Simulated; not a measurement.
# Sr2O6NH3, r2SCAN: a self-consistent calculation at fixed positions

Program: an electronic-structure code (development build), plane waves with its own PAW datasets. The cell is a known structure type with other elements put in, at an estimated volume. It was generated, and needn't be a real material.

## Input

Lengths are in Å, energies in eV and positions fractional. Keys for the starting density, mixing and convergence are left out.

```yaml
crystal:
  lattice:
    - [3.374114, 5.844136, 0.0]
    - [-3.374114, 5.844136, 0.0]
    - [0.0, 0.0, 3.715438]
  atoms:
    - { symbol: Sr, position: [0.3333, 0.3334, 0.0] }
    - { symbol: Sr, position: [0.6667, 0.6666, 0.0] }
    - { symbol: O, position: [0.1796, 0.0, 0.0] }
    - { symbol: O, position: [0.0, 0.8204, 0.0] }
    - { symbol: O, position: [0.8204, 0.1796, 0.0] }
    - { symbol: "N", position: [0.0, 0.0, 0.0] }
    - { symbol: O, position: [0.4486, 0.5514, 0.5] }
    - { symbol: O, position: [0.5514, 0.0, 0.5] }
    - { symbol: O, position: [0.0, 0.4486, 0.5] }
    - { symbol: H, position: [0.308161, 0.691839, 0.5] }
    - { symbol: H, position: [0.691839, 0.0, 0.5] }
    - { symbol: H, position: [0.0, 0.308161, 0.5] }
kpoints:
  mp_grid: { grid: [3, 3, 5], shift: [0.0, 0.0, 0.0] }
magnetization:
  spin_polarized: false
scf:
  occupations: { method: gaussian, width: 0.2461 }
  lower_state_search: "off"
hamiltonian:
  pseudopotentials: { kind: paw }
  xc: r2scan
basis:
  ecutwfc: 500
```

## Result

- Free energy: -10958.6656 eV per cell, -913.2221 eV per atom (its zero depends on the PAW datasets)
- Energy extrapolated to zero smearing: -10958.6656 eV per cell
- Valence electrons: 64
- k-points at the start of the run: 12
- Spin: not polarised

Electrons near each atom are the smooth valence density's integral over a sphere (radii in Å: Sr 1.40, O 0.95, N 1.02, H 0.66). The spheres may overlap, only waves up to 11 Å⁻¹ are summed, and the values aren't ionic charges.

| Atom | Electrons |
|---|---|
| Sr 1 | 7.97 |
| Sr 2 | 7.97 |
| O 3 | 6.11 |
| O 4 | 6.11 |
| O 5 | 6.11 |
| N 6 | 7.22 |
| O 7 | 5.85 |
| O 8 | 5.86 |
| O 9 | 5.85 |
| H 10 | 1.12 |
| H 11 | 1.12 |
| H 12 | 1.12 |

Long-wave Fourier components of the smooth valence density, as its integral over the cell times exp(-iG·r), in electrons:

| h k l | d, Å | Re | Im |
|---|---|---|---|
| 0 1 0 | 5.844 | 1.83 | 0.00 |
| 1 1 0 | 5.844 | 1.84 | 0.00 |
| 1 0 0 | 5.844 | 1.84 | 0.00 |
| 0 0 1 | 3.715 | 12.6 | 0.00 |
| 1 2 0 | 3.374 | 8.44 | 2.68 |
| 1 -1 0 | 3.374 | 8.44 | 2.68 |
| 2 1 0 | 3.374 | 8.44 | -2.68 |
| 0 1 1 | 3.135 | 10.8 | 0.00 |
| 0 1 -1 | 3.135 | 10.8 | 0.00 |
| 1 0 1 | 3.135 | 10.8 | 0.00 |
| 1 0 -1 | 3.135 | 10.8 | 0.00 |
| 1 1 1 | 3.135 | 10.8 | 0.00 |
| 1 1 -1 | 3.135 | 10.8 | 0.00 |
| 0 2 0 | 2.922 | 8.51 | 0.00 |

This state isn't known to be the ground state.
